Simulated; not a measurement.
# TbRh3Si, PBE: a self-consistent calculation at fixed positions

Program: an electronic-structure code (development build), plane waves with its own PAW datasets. The cell is a known structure type with other elements put in, then strained and with its atoms displaced. It was generated, and needn't be a real material.

## Input

Lengths are in Å, energies in eV and positions fractional. Keys for the starting density, mixing and convergence are left out.

```yaml
crystal:
  lattice:
    - [4.230368, -0.045707, -0.034052]
    - [-0.045707, 4.26841, -0.005512]
    - [-0.034052, -0.005512, 4.196269]
  atoms:
    - { symbol: Tb, position: [0.991566, 0.986115, 0.009903] }
    - { symbol: Rh, position: [0.998851, 0.493079, 0.503131] }
    - { symbol: Rh, position: [0.522258, 0.991929, 0.491589] }
    - { symbol: Rh, position: [0.482092, 0.495246, 0.010658] }
    - { symbol: Si, position: [0.512072, 0.495564, 0.502756] }
kpoints:
  mp_grid: { grid: [4, 4, 4], shift: [0.0, 0.5, 0.0] }
magnetization:
  spin_polarized: false
scf:
  occupations: { method: fermi_dirac }
  lower_state_search: "off"
hamiltonian:
  pseudopotentials: { kind: paw }
  xc: pbe
basis:
  ecutwfc: 420
```

## Result

- Free energy: -29784.4421 eV per cell, -5956.8884 eV per atom (its zero depends on the PAW datasets)
- Energy extrapolated to zero smearing: -29783.9782 eV per cell
- Valence electrons: 74
- k-points at the start of the run: 32
- Spin: not polarised

Electrons near each atom are the smooth valence density's integral over a sphere (radii in Å: Tb 1.40, Rh 1.40, Si 1.40). The spheres may overlap, only waves up to 11 Å⁻¹ are summed, and the values aren't ionic charges.

| Atom | Electrons |
|---|---|
| Tb 1 | 16.96 |
| Rh 2 | 16.75 |
| Rh 3 | 16.72 |
| Rh 4 | 16.77 |
| Si 5 | 6.16 |

Long-wave Fourier components of the smooth valence density, as its integral over the cell times exp(-iG·r), in electrons:

| h k l | d, Å | Re | Im |
|---|---|---|---|
| 0 1 0 | 4.268 | -1.17 | 0.90 |
| 1 0 0 | 4.229 | -0.90 | 1.40 |
| 0 0 1 | 4.196 | -1.12 | -2.20 |
| 1 -1 0 | 3.037 | 2.17 | 2.81 |
| 1 0 -1 | 3.003 | 1.87 | -3.02 |
| 0 1 -1 | 2.996 | 1.87 | 1.43 |
| 0 1 1 | 2.988 | 2.02 | -0.15 |
| 1 1 0 | 2.972 | 1.77 | 3.46 |
| 1 0 1 | 2.955 | 1.89 | -1.49 |
| 1 -1 -1 | 2.471 | 35.4 | -0.62 |
| 1 -1 1 | 2.449 | 35.3 | -2.43 |
| 1 1 -1 | 2.441 | 34.8 | 3.18 |
| 1 1 1 | 2.410 | 34.8 | 1.38 |
| 0 2 0 | 2.134 | 30.4 | 3.28 |

This state isn't known to be the ground state.
